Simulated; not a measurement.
# Sn2As2, PBE: a self-consistent calculation at fixed positions

Program: an electronic-structure code (development build), plane waves with its own PAW datasets. The cell is disordered. It was generated, and needn't be a real material.

## Input

Lengths are in Å, energies in eV and positions fractional. Keys for the starting density, mixing and convergence are left out.

```yaml
crystal:
  lattice:
    - [4.760678, 0.607109, -0.011925]
    - [-0.749684, 4.212201, 0.343719]
    - [-0.870237, 0.372014, 4.909753]
  atoms:
    - { symbol: Sn, position: [0.737042, 0.615951, 0.174169] }
    - { symbol: Sn, position: [0.825041, 0.207804, 0.748144] }
    - { symbol: As, position: [0.250731, 0.742357, 0.724689] }
    - { symbol: As, position: [0.311256, 0.081249, 0.197711] }
kpoints:
  mp_grid: { grid: [4, 4, 4], shift: [0.0, 0.0, 0.5] }
magnetization:
  spin_polarized: false
scf:
  occupations: { method: fermi_dirac }
  lower_state_search: "off"
hamiltonian:
  pseudopotentials: { kind: paw }
  xc: pbe
basis:
  ecutwfc: 420
```

## Result

- Free energy: -21759.7656 eV per cell, -5439.9414 eV per atom (its zero depends on the PAW datasets)
- Energy extrapolated to zero smearing: -21759.7258 eV per cell
- Valence electrons: 58
- k-points at the start of the run: 32
- Spin: not polarised

Electrons near each atom are the smooth valence density's integral over a sphere (radii in Å: Sn 1.40, As 1.40). The spheres may overlap, only waves up to 11 Å⁻¹ are summed, and the values aren't ionic charges.

| Atom | Electrons |
|---|---|
| Sn 1 | 12.15 |
| Sn 2 | 12.15 |
| As 3 | 13.80 |
| As 4 | 13.80 |

Long-wave Fourier components of the smooth valence density, as the integral over the cell of the density times exp(-iG·r), in electrons:

| h k l | d, Å | Re | Im |
|---|---|---|---|
| 0 0 1 | 4.854 | 6.98 | 1.74 |
| 1 0 0 | 4.732 | -0.69 | -3.54 |
| 0 1 0 | 4.220 | 4.90 | 3.04 |
| 1 0 -1 | 3.696 | -2.95 | -6.29 |
| 0 1 1 | 3.506 | -1.66 | -1.70 |
| 1 -1 0 | 3.181 | -9.21 | -9.91 |
| 1 0 1 | 3.147 | -0.51 | 10.4 |
| 1 1 0 | 3.119 | 5.39 | -14.4 |
| 1 -1 -1 | 3.013 | 25.2 | 16.4 |
| 0 1 -1 | 2.938 | 2.04 | 0.67 |
| 1 1 1 | 2.655 | -15.3 | 22.2 |
| 1 1 -1 | 2.594 | 3.55 | -30.7 |
| 0 0 2 | 2.427 | -25.3 | -13.4 |
| 1 -1 1 | 2.408 | -12.9 | -23.3 |

This state isn't known to be the ground state.
